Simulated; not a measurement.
# Se4In2Zn, PBEsol: a self-consistent calculation at fixed positions

Program: an electronic-structure code (development build), plane waves with its own PAW datasets. The cell is a known structure type with other elements put in, then strained and with its atoms displaced. It was generated, and needn't be a real material.

## Input

Lengths are in Å, energies in eV and positions fractional. Keys for the starting density, mixing and convergence are left out.

```yaml
crystal:
  lattice:
    - [0.005408, 5.759715, 0.027706]
    - [5.784397, 0.005408, -0.002758]
    - [2.89766, 2.854861, -5.723022]
  atoms:
    - { symbol: Se, position: [0.352458, 0.381474, 0.737933] }
    - { symbol: Se, position: [0.616337, 0.08799, 0.263717] }
    - { symbol: Se, position: [0.917651, 0.876244, 0.740249] }
    - { symbol: Se, position: [0.109756, 0.642179, 0.273184] }
    - { symbol: In, position: [0.736914, 0.249077, 0.493456] }
    - { symbol: Zn, position: [0.993568, 0.991417, 0.006829] }
    - { symbol: In, position: [0.527259, 0.507591, 0.990162] }
kpoints:
  mp_grid: { grid: [4, 4, 3], shift: [0.5, 0.5, 0.5] }
magnetization:
  spin_polarized: false
scf:
  occupations: { method: gaussian, width: 0.0238 }
  lower_state_search: "off"
hamiltonian:
  pseudopotentials: { kind: paw }
  xc: pbesol
basis:
  ecutwfc: 420
```

## Result

- Free energy: -36032.2490 eV per cell, -5147.4641 eV per atom (its zero depends on the PAW datasets)
- Energy extrapolated to zero smearing: -36032.2490 eV per cell
- Valence electrons: 102
- k-points at the start of the run: 24
- Spin: not polarised

Electrons near each atom are the smooth valence density's integral over a sphere (radii in Å: Se 1.40, In 1.40, Zn 1.40). The spheres may overlap, only waves up to 11 Å⁻¹ are summed, and the values aren't ionic charges.

| Atom | Electrons |
|---|---|
| Se 1 | 15.01 |
| Se 2 | 15.09 |
| Se 3 | 15.05 |
| Se 4 | 15.00 |
| In 5 | 11.58 |
| Zn 6 | 11.37 |
| In 7 | 11.44 |

Long-wave Fourier components of the smooth valence density, as the integral over the cell of the density times exp(-iG·r), in electrons:

| h k l | d, Å | Re | Im |
|---|---|---|---|
| 0 0 1 | 5.735 | 5.36 | -0.10 |
| 1 0 0 | 5.167 | 3.38 | 8.71 |
| 0 1 1 | 5.167 | 3.01 | 6.04 |
| 0 1 0 | 5.163 | 2.80 | -5.46 |
| 1 0 1 | 5.127 | 5.23 | -4.86 |
| 1 1 1 | 4.085 | 9.54 | -1.14 |
| 1 -1 0 | 4.077 | 9.29 | -3.29 |
| 1 1 0 | 3.337 | 23.8 | 45.4 |
| 1 -1 -1 | 3.335 | 25.6 | -46.0 |
| 1 1 2 | 3.318 | 24.0 | -44.6 |
| 1 -1 1 | 3.312 | 26.8 | 45.2 |
| 1 0 -1 | 3.200 | -3.15 | -7.28 |
| 0 1 2 | 3.191 | -2.67 | -11.6 |
| 0 1 -1 | 3.188 | -1.06 | 11.6 |

This state isn't known to be the ground state.
